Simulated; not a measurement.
# SnTmPd2, PBE0: a self-consistent calculation at fixed positions

Program: an electronic-structure code (development build), plane waves with its own PAW datasets. The cell matches entry 1522425 of the Crystallography Open Database, at 0.981 times its volume per atom.

## Input

Lengths are in Å, energies in eV and positions fractional. Keys for the starting density, mixing and convergence are left out.

```yaml
crystal:
  lattice:
    - [0.0, 3.34871352, 3.34871352]
    - [3.34871352, 0.0, 3.34871352]
    - [3.34871352, 3.34871352, 0.0]
  atoms:
    - { symbol: Sn, position: [0.0, 0.0, 0.0] }
    - { symbol: Tm, position: [0.5, 0.5, 0.5], spin: 1.4 }
    - { symbol: Pd, position: [0.25, 0.25, 0.25], spin: 0.7 }
    - { symbol: Pd, position: [0.75, 0.75, 0.75], spin: 0.7 }
  symmetry: { detect: false, time_reversal: true }
kpoints:
  mp_grid: { grid: [3, 3, 3], shift: [0, 0, 0] }
magnetization:
  spin_polarized: true
scf:
  occupations: { method: fermi_dirac }
hamiltonian:
  pseudopotentials: { kind: paw }
  xc: pbe0
basis:
  ecutwfc: 420
```

## Result

The hybrid ran on the mesh above. Its free energy and density were then corrected to a 5×5×5 mesh, by adding the change that a PBE run showed between the two meshes.

- Free energy: -32889.4584 eV per cell, -8222.3646 eV per atom (its zero depends on the PAW datasets)
- Valence electrons: 73
- k-points at the start of the run: 14
- Spin: collinear
- Total spin moment of the cell: about 2.0 μB

Electrons near each atom are the smooth valence density's integral over a sphere (radii in Å: Sn 1.40, Tm 1.40, Pd 1.40). The spheres may overlap, only waves up to 11 Å⁻¹ are summed, and the values aren't ionic charges. The spin moments are the program's own, from other spheres that don't overlap.

| Atom | Electrons | Spin moment, μB |
|---|---|---|
| Sn 1 | 12.31 | -0.01 |
| Tm 2 | 20.71 | 2.00 |
| Pd 3 | 17.41 | -0.02 |
| Pd 4 | 17.41 | -0.02 |

Long-wave Fourier components of the smooth valence density, as its integral over the cell times exp(-iG·r), in electrons:

| h k l | d, Å | Re | Im |
|---|---|---|---|
| 0 1 0 | 3.867 | -7.82 | 0.00 |
| 1 0 0 | 3.867 | -7.82 | 0.00 |
| 0 0 1 | 3.867 | -7.82 | 0.00 |
| 1 1 1 | 3.867 | -7.81 | 0.00 |
| 1 1 0 | 3.349 | 0.03 | 0.00 |
| 0 1 1 | 3.349 | 0.03 | 0.00 |
| 1 0 1 | 3.349 | 0.03 | 0.00 |
| 1 -1 0 | 2.368 | 38.2 | 0.00 |
| 1 2 1 | 2.368 | 38.2 | 0.00 |
| 2 1 1 | 2.368 | 38.2 | 0.00 |
| 0 1 -1 | 2.368 | 38.2 | 0.00 |
| 1 0 -1 | 2.368 | 38.2 | 0.00 |
| 1 1 2 | 2.368 | 38.2 | 0.00 |
| 0 2 1 | 2.019 | -6.25 | 0.00 |

This state isn't known to be the ground state. A hybrid can settle in a wrong state on a partly filled d or f shell, so these values are doubtful.
